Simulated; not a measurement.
# Cm2O4, PBE: a self-consistent calculation at fixed positions

Program: an electronic-structure code (development build), plane waves with its own PAW datasets. The cell is strained, with displaced atoms. It was generated, and needn't be a real material.

## Input

Lengths are in Å, energies in eV and positions fractional. Keys for the starting density, mixing and convergence are left out.

```yaml
crystal:
  lattice:
    - [-5.475693, 2.743802, 2.747427]
    - [2.750427, 0.006014, 2.766575]
    - [2.748634, 2.757569, 0.007807]
  atoms:
    - { symbol: Cm, position: [0.025775, 0.080454, 0.042463] }
    - { symbol: Cm, position: [0.487082, 0.460897, 0.517892] }
    - { symbol: O, position: [0.182393, 0.481523, 0.402882] }
    - { symbol: O, position: [0.587384, 0.917225, 0.913358] }
    - { symbol: O, position: [0.390681, 0.125825, 0.13908] }
    - { symbol: O, position: [0.900143, 0.604962, 0.537272] }
kpoints:
  mp_grid: { grid: [3, 5, 5], shift: [0.5, 0.0, 0.0] }
magnetization:
  spin_polarized: false
scf:
  occupations: { method: fermi_dirac }
  lower_state_search: "off"
hamiltonian:
  pseudopotentials: { kind: paw }
  xc: pbe
basis:
  ecutwfc: 420
```

## Result

- Free energy: -34655.6512 eV per cell, -5775.9419 eV per atom (its zero depends on the PAW datasets)
- Energy extrapolated to zero smearing: -34655.2291 eV per cell
- Valence electrons: 60
- k-points at the start of the run: 38
- Spin: not polarised

Electrons near each atom are the smooth valence density's integral over a sphere (radii in Å: Cm 1.40, O 0.95). The spheres may overlap, only waves up to 11 Å⁻¹ are summed, and the values aren't ionic charges.

| Atom | Electrons |
|---|---|
| Cm 1 | 15.62 |
| Cm 2 | 15.86 |
| O 3 | 5.72 |
| O 4 | 5.64 |
| O 5 | 5.65 |
| O 6 | 5.67 |

Long-wave Fourier components of the smooth valence density, as the integral over the cell of the density times exp(-iG·r), in electrons:

| h k l | d, Å | Re | Im |
|---|---|---|---|
| 1 0 0 | 6.339 | -2.49 | -6.15 |
| 0 1 0 | 3.329 | -2.00 | -6.39 |
| 0 0 1 | 3.321 | -1.70 | -4.45 |
| 1 -1 -1 | 3.320 | 0.56 | 8.27 |
| 0 1 1 | 3.188 | 25.6 | -6.88 |
| 1 -1 0 | 3.178 | 14.2 | 1.17 |
| 1 0 -1 | 3.176 | 15.7 | 3.51 |
| 2 0 0 | 3.170 | 21.0 | -0.25 |
| 1 1 0 | 2.760 | 0.24 | 1.72 |
| 1 0 1 | 2.753 | 0.70 | -2.59 |
| 2 -1 -1 | 2.744 | 3.44 | 4.01 |
| 1 1 1 | 2.533 | -1.17 | -9.36 |
| 2 0 -1 | 2.521 | 1.08 | -6.44 |
| 2 -1 0 | 2.520 | 1.82 | 0.29 |

This state isn't known to be the ground state. Spin polarisation was switched off, and a magnetic state may lie much lower.
